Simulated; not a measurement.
# Sr4H4Br4, r2SCAN: a self-consistent calculation at fixed positions

Program: an electronic-structure code (development build), plane waves with its own PAW datasets. The cell is strained, with displaced atoms. It was generated, and needn't be a real material.

## Input

Lengths are in Å, energies in eV and positions fractional. Keys for the starting density, mixing and convergence are left out.

```yaml
crystal:
  lattice:
    - [4.516268, 0.028226, -7.69408]
    - [0.023325, 4.490867, -0.00286]
    - [4.104081, 0.018423, 7.453553]
  atoms:
    - { symbol: Sr, position: [0.430697, 0.435823, 0.574742] }
    - { symbol: Sr, position: [0.946607, 0.488208, 0.081336] }
    - { symbol: Sr, position: [0.30748, 0.006307, 0.167627] }
    - { symbol: Sr, position: [0.789357, 0.097368, 0.663962] }
    - { symbol: H, position: [0.042962, 0.930376, 0.006151] }
    - { symbol: H, position: [0.485443, 0.992297, 0.478338] }
    - { symbol: H, position: [0.257929, 0.482391, 0.276065] }
    - { symbol: H, position: [0.700981, 0.556296, 0.750614] }
    - { symbol: Br, position: [0.125252, 0.51562, 0.797476] }
    - { symbol: Br, position: [0.689472, 0.489494, 0.401083] }
    - { symbol: Br, position: [0.131034, 0.016223, 0.401142] }
    - { symbol: Br, position: [0.559556, 0.065175, 0.876539] }
kpoints:
  mp_grid: { grid: [3, 4, 3], shift: [0.0, 0.5, 0.5] }
magnetization:
  spin_polarized: false
scf:
  occupations: { method: gaussian, width: 0.019 }
  lower_state_search: "off"
hamiltonian:
  pseudopotentials: { kind: paw }
  xc: r2scan
basis:
  ecutwfc: 500
```

## Result

- Free energy: -25471.5263 eV per cell, -2122.6272 eV per atom (its zero depends on the PAW datasets)
- Energy extrapolated to zero smearing: -25471.5263 eV per cell
- Valence electrons: 72
- k-points at the start of the run: 18
- Spin: not polarised

Electrons near each atom are the smooth valence density's integral over a sphere (radii in Å: Sr 1.40, H 0.66, Br 1.40). The spheres may overlap, only waves up to 11 Å⁻¹ are summed, and the values aren't ionic charges.

| Atom | Electrons |
|---|---|
| Sr 1 | 8.14 |
| Sr 2 | 7.97 |
| Sr 3 | 8.05 |
| Sr 4 | 8.09 |
| H 5 | 0.70 |
| H 6 | 0.70 |
| H 7 | 0.70 |
| H 8 | 0.69 |
| Br 9 | 6.09 |
| Br 10 | 6.20 |
| Br 11 | 6.16 |
| Br 12 | 6.15 |

Long-wave Fourier components of the smooth valence density, as the integral over the cell of the density times exp(-iG·r), in electrons:

| h k l | d, Å | Re | Im |
|---|---|---|---|
| 1 0 0 | 7.667 | -0.54 | -1.87 |
| 1 0 -1 | 7.565 | 18.6 | 0.92 |
| 0 0 1 | 7.312 | -4.36 | 2.56 |
| 0 1 0 | 4.491 | -1.08 | -8.81 |
| 2 0 -1 | 4.460 | 3.24 | -1.79 |
| 1 0 1 | 4.305 | -0.60 | -5.64 |
| 1 0 -2 | 4.251 | -1.43 | 3.72 |
| 1 1 0 | 3.892 | -0.62 | -0.39 |
| 1 1 -1 | 3.863 | 2.43 | -4.78 |
| 1 -1 -1 | 3.860 | -0.86 | 1.22 |
| 1 -1 0 | 3.858 | -6.19 | -6.21 |
| 0 1 1 | 3.841 | 5.23 | 1.21 |
| 2 0 0 | 3.833 | -1.45 | -0.14 |
| 0 1 -1 | 3.812 | -1.73 | 5.26 |

This state isn't known to be the ground state.
